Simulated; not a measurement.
# CeSi2Co2, PBE with spin-orbit coupling: a self-consistent calculation at fixed positions

Program: an electronic-structure code (development build), plane waves with its own PAW datasets. The cell is a known structure type with other elements put in, at an estimated volume. It was generated, and needn't be a real material.

## Input

Lengths are in Å, energies in eV and positions fractional. Keys for the starting density, mixing and convergence are left out.

```yaml
crystal:
  lattice:
    - [0.0, 4.04882967, 0.0]
    - [4.04882967, 0.0, 0.0]
    - [2.02441433, 2.02441433, -5.07867077]
  atoms:
    - { symbol: Ce, position: [0.0, 0.0, 0.0], spin: 1, spin_axis: [0.34724, 0.34724, -0.87112] }
    - { symbol: Si, position: [0.38, 0.38, 0.24] }
    - { symbol: Si, position: [0.62, 0.62, 0.76] }
    - { symbol: Co, position: [0.75, 0.25, 0.5], spin: -3, spin_axis: [0.34724, 0.34724, -0.87112] }
    - { symbol: Co, position: [0.25, 0.75, 0.5], spin: 3, spin_axis: [0.34724, 0.34724, -0.87112] }
kpoints:
  mp_grid: { grid: [5, 5, 4], shift: [0.5, 0.5, 0.5] }
magnetization:
  noncollinear: true
  spin_orbit: true
scf:
  occupations: { method: fermi_dirac }
hamiltonian:
  pseudopotentials: { kind: paw_fr }
  xc: pbe
basis:
  ecutwfc: 420
```

## Result

- Free energy: -18109.3933 eV per cell, -3621.8787 eV per atom (its zero depends on the PAW datasets)
- Energy extrapolated to zero smearing: -18109.2716 eV per cell
- Valence electrons: 54
- k-points at the start of the run: 60
- Spin: spinor wavefunctions, with every site's spin moment under 0.01 μB

Electrons near each atom are the smooth valence density's integral over a sphere (radii in Å: Ce 1.40, Si 1.40, Co 1.39). The spheres may overlap, only waves up to 11 Å⁻¹ are summed, and the values aren't ionic charges.

| Atom | Electrons |
|---|---|
| Ce 1 | 9.35 |
| Si 2 | 3.61 |
| Si 3 | 3.61 |
| Co 4 | 16.71 |
| Co 5 | 16.71 |

Long-wave Fourier components of the smooth valence density, as its integral over the cell times exp(-iG·r), in electrons:

| h k l | d, Å | Re | Im |
|---|---|---|---|
| 0 0 1 | 5.079 | -21.7 | 0.00 |
| 0 1 0 | 3.761 | 3.68 | 0.00 |
| 1 0 0 | 3.761 | 3.68 | 0.00 |
| 0 1 1 | 3.761 | 3.68 | 0.00 |
| 1 0 1 | 3.761 | 3.68 | 0.00 |
| 1 -1 0 | 2.863 | -18.6 | 0.00 |
| 1 1 1 | 2.863 | -18.6 | 0.00 |
| 0 1 -1 | 2.597 | 4.21 | 0.00 |
| 1 0 -1 | 2.597 | 4.21 | 0.00 |
| 0 1 2 | 2.597 | 4.21 | 0.00 |
| 1 0 2 | 2.597 | 4.21 | 0.00 |
| 0 0 2 | 2.539 | 24.8 | 0.00 |
| 1 1 0 | 2.494 | 25.7 | 0.00 |
| 1 -1 1 | 2.494 | 25.7 | 0.00 |

This state isn't known to be the ground state. An open f shell has many self-consistent states, and a run often ends in a higher one.
